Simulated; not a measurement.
# Na, r2SCAN: a self-consistent calculation at fixed positions

Program: an electronic-structure code (development build), plane waves with its own PAW datasets. The system is an isolated atom, molecule or cluster in a periodic box.

## Input

Lengths are in Å, energies in eV and positions fractional. Keys for the starting density, mixing and convergence are left out.

```yaml
crystal:
  lattice:
    - [9.574387, 0.0, 0.0]
    - [0.0, 9.574387, 0.0]
    - [0.0, 0.0, 9.574387]
  atoms:
    - { symbol: Na, position: [0.5, 0.5, 0.5], spin: 1.0 }
kpoints:
  mp_grid: { grid: [1, 1, 1], shift: [0.0, 0.0, 0.0] }
magnetization:
  spin_polarized: true
scf:
  occupations: { method: fermi_dirac }
hamiltonian:
  pseudopotentials: { kind: paw }
  xc: r2scan
basis:
  ecutwfc: 500
```

## Result

- Free energy: -1487.5834 eV per cell, -1487.5834 eV per atom (its zero depends on the PAW datasets)
- Energy extrapolated to zero smearing: -1487.5793 eV per cell
- Valence electrons: 9
- k-points at the start of the run: 1
- Spin: collinear
- Total spin moment of the cell: about 1.0 μB

Electrons near each atom are the smooth valence density's integral over a sphere (radii in Å: Na 1.40). The spheres may overlap, only waves up to 11 Å⁻¹ are summed, and the values aren't ionic charges. The spin moments are the program's own, from other spheres that don't overlap.

| Atom | Electrons | Spin moment, μB |
|---|---|---|
| Na 1 | 8.15 | 0.95 |

Long-wave Fourier components of the smooth valence density, as its integral over the cell times exp(-iG·r), in electrons:

| h k l | d, Å | Re | Im |
|---|---|---|---|
| 0 0 1 | 9.574 | -8.51 | 0.00 |
| 0 1 0 | 9.574 | -8.51 | 0.00 |
| 1 0 0 | 9.574 | -8.51 | 0.00 |
| 0 1 1 | 6.770 | 8.15 | 0.00 |
| 0 1 -1 | 6.770 | 8.15 | 0.00 |
| 1 0 1 | 6.770 | 8.15 | 0.00 |
| 1 0 -1 | 6.770 | 8.15 | 0.00 |
| 1 1 0 | 6.770 | 8.15 | 0.00 |
| 1 -1 0 | 6.770 | 8.15 | 0.00 |
| 1 1 1 | 5.528 | -7.87 | 0.00 |
| 1 1 -1 | 5.528 | -7.87 | 0.00 |
| 1 -1 1 | 5.528 | -7.87 | 0.00 |
| 1 -1 -1 | 5.528 | -7.87 | 0.00 |
| 0 0 2 | 4.787 | 7.64 | 0.00 |

This state isn't known to be the ground state.
